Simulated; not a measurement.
# Os2Si2La, r2SCAN0: a self-consistent calculation at fixed positions

Program: an electronic-structure code (development build), plane waves with its own PAW datasets. The cell is strained, with displaced atoms. It was generated, and needn't be a real material.

## Input

Lengths are in Å, energies in eV and positions fractional. Keys for the starting density, mixing and convergence are left out.

```yaml
crystal:
  lattice:
    - [-0.044934, 4.378144, -0.051255]
    - [4.253003, -0.044934, -0.029196]
    - [2.139008, 2.228002, -5.165718]
  atoms:
    - { symbol: Os, position: [0.803239, 0.217546, 0.462793] }
    - { symbol: Os, position: [0.202732, 0.747166, 0.539257] }
    - { symbol: Si, position: [0.435299, 0.451804, 0.211231] }
    - { symbol: Si, position: [0.637947, 0.617142, 0.727274] }
    - { symbol: La, position: [0.977407, 0.929999, 0.960578] }
kpoints:
  mp_grid: { grid: [3, 3, 2], shift: [0, 0, 0] }
magnetization:
  spin_polarized: false
scf:
  occupations: { method: methfessel_paxton, width: 0.0832 }
hamiltonian:
  pseudopotentials: { kind: paw }
  xc: r2scan0
basis:
  ecutwfc: 500
```

## Result

The hybrid ran on the mesh above. Its free energy and density were then corrected to a 5×5×4 mesh, by adding the change that an r2SCAN run showed between the two meshes.

- Free energy: -30330.4736 eV per cell, -6066.0947 eV per atom (its zero depends on the PAW datasets)
- Valence electrons: 51
- k-points at the start of the run: 10
- Spin: not polarised

Electrons near each atom are the smooth valence density's integral over a sphere (radii in Å: Os 1.40, Si 1.40, La 1.40). The spheres may overlap, only waves up to 11 Å⁻¹ are summed, and the values aren't ionic charges.

| Atom | Electrons |
|---|---|
| Os 1 | 14.88 |
| Os 2 | 15.02 |
| Si 3 | 3.55 |
| Si 4 | 3.96 |
| La 5 | 8.32 |

Long-wave Fourier components of the smooth valence density, as its integral over the cell times exp(-iG·r), in electrons:

| h k l | d, Å | Re | Im |
|---|---|---|---|
| 0 0 1 | 5.124 | -18.0 | 2.09 |
| 1 0 1 | 4.060 | 1.36 | 2.49 |
| 1 0 0 | 3.990 | 10.1 | 1.46 |
| 0 1 1 | 3.947 | -5.06 | 3.04 |
| 0 1 0 | 3.908 | 4.10 | 3.47 |
| 1 -1 0 | 3.082 | -10.8 | 0.96 |
| 1 1 1 | 3.018 | -13.7 | 0.78 |
| 1 0 2 | 2.725 | 1.10 | 2.23 |
| 0 1 2 | 2.682 | 11.7 | 3.58 |
| 1 0 -1 | 2.662 | -4.61 | -0.60 |
| 1 -1 1 | 2.649 | 18.7 | -2.24 |
| 0 1 -1 | 2.645 | 5.86 | 0.62 |
| 1 -1 -1 | 2.634 | 14.9 | -3.02 |
| 1 1 2 | 2.631 | 16.1 | 3.88 |

This state isn't known to be the ground state.
